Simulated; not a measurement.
# Si16C15Be, r2SCAN: a self-consistent calculation at fixed positions

Program: an electronic-structure code (development build), plane waves with its own PAW datasets. The cell is a crystal's, with a point defect. It was generated, and needn't be a real material.

## Input

Lengths are in Å, energies in eV and positions fractional. Keys for the starting density, mixing and convergence are left out.

```yaml
crystal:
  lattice:
    - [-4.40574514, 4.40574514, 4.40574514]
    - [4.40574514, -4.40574514, 4.40574514]
    - [4.40574514, 4.40574514, -4.40574514]
  atoms:
    - { symbol: Si, position: [0.0, 0.0, 0.996185204] }
    - { symbol: Si, position: [0.0, 0.246185204, 0.75] }
    - { symbol: Si, position: [0.0, 0.5, 0.5] }
    - { symbol: Si, position: [0.0, 0.75, 0.25] }
    - { symbol: Si, position: [0.246185204, 0.0, 0.75] }
    - { symbol: Si, position: [0.25, 0.25, 0.5] }
    - { symbol: Si, position: [0.25, 0.5, 0.25] }
    - { symbol: Si, position: [0.25, 0.75, 0.0] }
    - { symbol: Si, position: [0.5, 0.0, 0.5] }
    - { symbol: Si, position: [0.5, 0.25, 0.25] }
    - { symbol: Si, position: [0.5, 0.5, 0.0] }
    - { symbol: Si, position: [0.5, 0.75, 0.75] }
    - { symbol: Si, position: [0.75, 0.0, 0.25] }
    - { symbol: Si, position: [0.75, 0.25, 0.0] }
    - { symbol: Si, position: [0.75, 0.5, 0.75] }
    - { symbol: Si, position: [0.753814796, 0.753814796, 0.503814796] }
    - { symbol: C, position: [0.25, 0.25, 0.25] }
    - { symbol: C, position: [0.25, 0.5, 0.0] }
    - { symbol: C, position: [0.25, 0.75, 0.75] }
    - { symbol: C, position: [0.25, 0.0, 0.5] }
    - { symbol: C, position: [0.5, 0.25, 0.0] }
    - { symbol: C, position: [0.5, 0.5, 0.75] }
    - { symbol: C, position: [0.5, 0.75, 0.5] }
    - { symbol: C, position: [0.5, 0.0, 0.25] }
    - { symbol: C, position: [0.75, 0.25, 0.75] }
    - { symbol: C, position: [0.75, 0.5, 0.5] }
    - { symbol: C, position: [0.75, 0.75, 0.25] }
    - { symbol: C, position: [0.75, 0.0, 0.0] }
    - { symbol: C, position: [0.0, 0.25, 0.5] }
    - { symbol: C, position: [0.0, 0.5, 0.25] }
    - { symbol: C, position: [0.0, 0.75, 0.0] }
    - { symbol: Be, position: [0.0, 0.0, 0.75], spin: 2.0 }
kpoints:
  mp_grid: { grid: [3, 3, 3], shift: [0.0, 0.0, 0.0] }
magnetization:
  spin_polarized: true
scf:
  occupations: { method: fermi_dirac }
hamiltonian:
  pseudopotentials: { kind: paw }
  xc: r2scan
basis:
  ecutwfc: 500
```

## Result

- Free energy: -14095.9299 eV per cell, -440.4978 eV per atom (its zero depends on the PAW datasets)
- Energy extrapolated to zero smearing: -14095.8280 eV per cell
- Valence electrons: 126
- k-points at the start of the run: 4
- Spin: collinear, with every site's spin moment under 0.01 μB

Electrons near each atom are the smooth valence density's integral over a sphere (radii in Å: Si 1.40, C 1.06, Be 1.31). The spheres may overlap, only waves up to 11 Å⁻¹ are summed, and the values aren't ionic charges.

| Atom | Electrons |
|---|---|
| Si 1 | 4.29 |
| Si 2 | 4.29 |
| Si 3 | 4.38 |
| Si 4 | 4.38 |
| Si 5 | 4.29 |
| Si 6 | 4.38 |
| Si 7 | 4.38 |
| Si 8 | 4.38 |
| Si 9 | 4.38 |
| Si 10 | 4.38 |
| Si 11 | 4.38 |
| Si 12 | 4.38 |
| Si 13 | 4.38 |
| Si 14 | 4.38 |
| Si 15 | 4.38 |
| Si 16 | 4.29 |
| C 17 | 4.20 |
| C 18 | 4.20 |
| C 19 | 4.20 |
| C 20 | 4.20 |
| C 21 | 4.20 |
| C 22 | 4.22 |
| C 23 | 4.20 |
| C 24 | 4.22 |
| C 25 | 4.20 |
| C 26 | 4.20 |
| C 27 | 4.20 |
| C 28 | 4.20 |
| C 29 | 4.20 |
| C 30 | 4.22 |
| C 31 | 4.20 |
| Be 32 | 3.60 |

Long-wave Fourier components of the smooth valence density, as its integral over the cell times exp(-iG·r), in electrons:

| h k l | d, Å | Re | Im |
|---|---|---|---|
| 0 0 1 | 6.231 | 0.00 | -1.70 |
| 0 1 0 | 6.231 | -1.70 | 0.00 |
| 0 1 -1 | 6.231 | 0.00 | 1.70 |
| 1 0 0 | 6.231 | -1.70 | 0.00 |
| 1 0 -1 | 6.231 | 0.00 | 1.70 |
| 1 -1 0 | 6.231 | -1.70 | 0.00 |
| 1 1 -1 | 4.406 | 0.00 | 1.57 |
| 1 -1 1 | 4.406 | 0.00 | -1.57 |
| 1 -1 -1 | 4.406 | 0.00 | 1.57 |
| 2 -1 0 | 3.597 | -1.63 | -0.05 |
| 2 -1 -1 | 3.597 | -0.05 | 1.63 |
| 0 1 1 | 3.597 | -0.05 | -1.63 |
| 0 1 -2 | 3.597 | 1.63 | -0.05 |
| 0 2 -1 | 3.597 | -0.05 | 1.63 |

This state isn't known to be the ground state.
